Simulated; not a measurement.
# Se6In6, a composed functional: a self-consistent calculation at fixed positions

Program: an electronic-structure code (development build), plane waves with its own PAW datasets. The cell is a slab in vacuum. It was generated, and needn't be a real material.

## Input

Lengths are in Å, energies in eV and positions fractional. Keys for the starting density, mixing and convergence are left out.

```yaml
crystal:
  lattice:
    - [8.517896, 0.0, 0.0]
    - [0.072046, -4.039214, 0.0]
    - [0.0, 0.0, 22.802971]
  atoms:
    - { symbol: Se, position: [0.79904, 0.208792, 0.116115] }
    - { symbol: Se, position: [0.715501, 0.609848, 0.265188] }
    - { symbol: Se, position: [0.65263, 0.133128, 0.409202] }
    - { symbol: Se, position: [0.472163, 0.771589, 0.032984] }
    - { symbol: Se, position: [0.385155, 0.133965, 0.171308] }
    - { symbol: Se, position: [0.32283, 0.69915, 0.329577] }
    - { symbol: In, position: [0.953099, 0.739231, 0.078805] }
    - { symbol: In, position: [0.92069, 0.16722, 0.226035] }
    - { symbol: In, position: [0.791865, 0.742607, 0.36628] }
    - { symbol: In, position: [0.287845, 0.694157, 0.111046] }
    - { symbol: In, position: [0.21324, 0.265531, 0.26728] }
    - { symbol: In, position: [0.14835, 0.653502, 0.403475] }
kpoints:
  mp_grid: { grid: [2, 5, 1], shift: [0.5, 0.5, 0.0] }
magnetization:
  spin_polarized: false
scf:
  occupations: { method: fermi_dirac }
  lower_state_search: "off"
hamiltonian:
  pseudopotentials: { kind: paw }
  xc: { exchange: { slater: 0.89, b88: 0.11 }, correlation: pbesol }
basis:
  ecutwfc: 420
```

## Result

- Free energy: -64801.6411 eV per cell, -5400.1368 eV per atom (its zero depends on the PAW datasets)
- Energy extrapolated to zero smearing: -64801.5442 eV per cell
- Valence electrons: 174
- k-points at the start of the run: 5
- Spin: not polarised

Electrons near each atom are the smooth valence density's integral over a sphere (radii in Å: Se 1.40, In 1.40). The spheres may overlap, only waves up to 11 Å⁻¹ are summed, and the values aren't ionic charges.

| Atom | Electrons |
|---|---|
| Se 1 | 14.98 |
| Se 2 | 14.93 |
| Se 3 | 15.12 |
| Se 4 | 14.82 |
| Se 5 | 14.99 |
| Se 6 | 15.20 |
| In 7 | 11.47 |
| In 8 | 11.44 |
| In 9 | 11.73 |
| In 10 | 11.63 |
| In 11 | 11.54 |
| In 12 | 11.54 |

Long-wave Fourier components of the smooth valence density, as its integral over the cell times exp(-iG·r), in electrons:

| h k l | d, Å | Re | Im |
|---|---|---|---|
| 0 0 1 | 22.803 | 15.0 | -123 |
| 0 0 2 | 11.402 | -21.7 | -4.17 |
| 1 0 0 | 8.517 | -8.58 | 3.40 |
| 1 0 1 | 7.978 | -3.33 | -4.72 |
| 1 0 -1 | 7.978 | -5.91 | -6.55 |
| 0 0 3 | 7.601 | 16.0 | -37.3 |
| 1 0 2 | 6.823 | -12.7 | 1.00 |
| 1 0 -2 | 6.823 | -3.89 | 6.36 |
| 0 0 4 | 5.701 | -26.4 | -15.4 |
| 1 0 3 | 5.671 | -2.39 | 1.81 |
| 1 0 -3 | 5.671 | -15.5 | -4.87 |
| 1 0 4 | 4.737 | -8.82 | -1.22 |
| 1 0 -4 | 4.737 | 1.86 | -0.58 |
| 0 0 5 | 4.561 | 1.19 | -10.5 |

This state isn't known to be the ground state.
